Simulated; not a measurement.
# Li2Cl8Gd2, PBE: a self-consistent calculation at fixed positions

Program: an electronic-structure code (development build), plane waves with its own PAW datasets. The cell is strained, with displaced atoms. It was generated, and needn't be a real material.

## Input

Lengths are in Å, energies in eV and positions fractional. Keys for the starting density, mixing and convergence are left out.

```yaml
crystal:
  lattice:
    - [0.044712, 6.522177, 0.084091]
    - [6.454846, 0.044712, 0.106903]
    - [3.140916, 3.197811, -6.533903]
  atoms:
    - { symbol: Li, position: [0.37297, 0.135683, 0.752863] }
    - { symbol: Li, position: [0.619524, 0.865959, 0.255489] }
    - { symbol: Cl, position: [0.875683, 0.672226, 0.073933] }
    - { symbol: Cl, position: [0.184907, 0.02977, 0.583862] }
    - { symbol: Cl, position: [0.53478, 0.240514, 0.082274] }
    - { symbol: Cl, position: [0.744359, 0.386287, 0.576263] }
    - { symbol: Cl, position: [0.137266, 0.320303, 0.912142] }
    - { symbol: Cl, position: [0.819085, 0.971776, 0.403793] }
    - { symbol: Cl, position: [0.472672, 0.76653, 0.909375] }
    - { symbol: Cl, position: [0.254407, 0.628471, 0.415248] }
    - { symbol: Gd, position: [0.870099, 0.623705, 0.744471] }
    - { symbol: Gd, position: [0.122285, 0.372185, 0.258625] }
kpoints:
  mp_grid: { grid: [3, 3, 3], shift: [0.0, 0.0, 0.5] }
magnetization:
  spin_polarized: false
scf:
  occupations: { method: fermi_dirac }
  lower_state_search: "off"
hamiltonian:
  pseudopotentials: { kind: paw }
  xc: pbe
basis:
  ecutwfc: 420
```

## Result

- Free energy: -27719.5827 eV per cell, -2309.9652 eV per atom (its zero depends on the PAW datasets)
- Energy extrapolated to zero smearing: -27718.7384 eV per cell
- Valence electrons: 98
- k-points at the start of the run: 14
- Spin: not polarised

Electrons near each atom are the smooth valence density's integral over a sphere (radii in Å: Li 1.40, Cl 1.28, Gd 1.40). The spheres may overlap, only waves up to 11 Å⁻¹ are summed, and the values aren't ionic charges.

| Atom | Electrons |
|---|---|
| Li 1 | 2.84 |
| Li 2 | 2.76 |
| Cl 3 | 6.24 |
| Cl 4 | 6.23 |
| Cl 5 | 6.23 |
| Cl 6 | 6.26 |
| Cl 7 | 6.25 |
| Cl 8 | 6.24 |
| Cl 9 | 6.23 |
| Cl 10 | 6.25 |
| Gd 11 | 15.66 |
| Gd 12 | 15.65 |

Long-wave Fourier components of the smooth valence density, as its integral over the cell times exp(-iG·r), in electrons:

| h k l | d, Å | Re | Im |
|---|---|---|---|
| 0 0 1 | 6.625 | -1.25 | 0.08 |
| 1 0 0 | 5.910 | 18.5 | 0.29 |
| 0 1 0 | 5.877 | -19.1 | -0.10 |
| 1 0 1 | 5.792 | -19.9 | -0.43 |
| 0 1 1 | 5.727 | -18.6 | -0.69 |
| 1 1 1 | 4.617 | 0.46 | -0.20 |
| 1 -1 0 | 4.556 | 0.34 | -0.61 |
| 1 1 0 | 3.864 | -28.0 | -1.21 |
| 1 -1 1 | 3.764 | 28.7 | 0.56 |
| 1 -1 -1 | 3.745 | -25.4 | -1.13 |
| 1 1 2 | 3.716 | 25.2 | -0.28 |
| 0 1 -1 | 3.701 | 7.11 | 0.41 |
| 1 0 -1 | 3.701 | 4.41 | 0.94 |
| 1 0 2 | 3.614 | -4.67 | 0.23 |

This state isn't known to be the ground state.
